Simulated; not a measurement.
# Ga3P3Mg3Bi2, a composed functional: a self-consistent calculation at fixed positions

Program: an electronic-structure code (development build), plane waves with its own PAW datasets. The cell is a stack of two films. It was generated, and needn't be a real material.

## Input

Lengths are in Å, energies in eV and positions fractional. Keys for the starting density, mixing and convergence are left out.

```yaml
crystal:
  lattice:
    - [4.258991, -0.002442, 0.001936]
    - [-2.12738, -3.680244, 0.035026]
    - [0.007972, -0.171125, 17.251299]
  atoms:
    - { symbol: Ga, position: [0.990834, 0.077955, 0.061891] }
    - { symbol: Ga, position: [0.642017, 0.424351, 0.196966] }
    - { symbol: Ga, position: [0.320378, 0.747669, 0.338354] }
    - { symbol: P, position: [0.65052, 0.431518, 0.095335] }
    - { symbol: P, position: [0.364082, 0.761471, 0.234354] }
    - { symbol: P, position: [0.0128, 0.118785, 0.384632] }
    - { symbol: Mg, position: [0.906806, 0.551077, 0.740771] }
    - { symbol: Mg, position: [0.642597, 0.937098, 0.595063] }
    - { symbol: Bi, position: [0.910097, 0.560611, 0.519056] }
    - { symbol: Bi, position: [0.593069, 0.969863, 0.793243] }
    - { symbol: Mg, position: [0.252449, 0.250596, 0.914342] }
kpoints:
  mp_grid: { grid: [5, 5, 1], shift: [0.5, 0.0, 0.5] }
magnetization:
  spin_polarized: false
scf:
  occupations: { method: fermi_dirac }
  lower_state_search: "off"
hamiltonian:
  pseudopotentials: { kind: paw }
  xc: { exchange: r2scan, correlation: pbesol }
basis:
  ecutwfc: 500
```

## Result

- Free energy: -44300.2172 eV per cell, -4027.2925 eV per atom (its zero depends on the PAW datasets)
- Energy extrapolated to zero smearing: -44300.1550 eV per cell
- Valence electrons: 114
- k-points at the start of the run: 13
- Spin: not polarised

Electrons near each atom are the smooth valence density's integral over a sphere (radii in Å: Ga 1.40, P 1.39, Mg 1.40, Bi 1.40). The spheres may overlap, only waves up to 11 Å⁻¹ are summed, and the values aren't ionic charges.

| Atom | Electrons |
|---|---|
| Ga 1 | 11.94 |
| Ga 2 | 12.81 |
| Ga 3 | 12.66 |
| P 4 | 5.50 |
| P 5 | 5.33 |
| P 6 | 4.31 |
| Mg 7 | 9.21 |
| Mg 8 | 8.94 |
| Bi 9 | 12.90 |
| Bi 10 | 13.22 |
| Mg 11 | 8.68 |

Long-wave Fourier components of the smooth valence density, as its integral over the cell times exp(-iG·r), in electrons:

| h k l | d, Å | Re | Im |
|---|---|---|---|
| 0 0 1 | 17.249 | -0.76 | -2.36 |
| 0 0 2 | 8.624 | -8.42 | -3.47 |
| 0 0 3 | 5.750 | -11.1 | -4.23 |
| 0 0 4 | 4.312 | 6.15 | -20.6 |
| 1 0 0 | 3.688 | 0.34 | 12.3 |
| 1 -1 0 | 3.685 | -9.72 | 0.72 |
| 0 1 0 | 3.681 | -0.01 | 3.52 |
| 1 0 1 | 3.615 | -10.6 | -2.23 |
| 0 1 1 | 3.614 | 8.83 | -12.8 |
| 1 -1 -1 | 3.610 | 30.0 | 6.17 |
| 1 0 -1 | 3.599 | 10.0 | -9.38 |
| 1 -1 1 | 3.597 | 18.2 | -6.35 |
| 0 1 -1 | 3.586 | 6.93 | -32.1 |
| 0 0 5 | 3.450 | 3.84 | 18.5 |

This state isn't known to be the ground state.
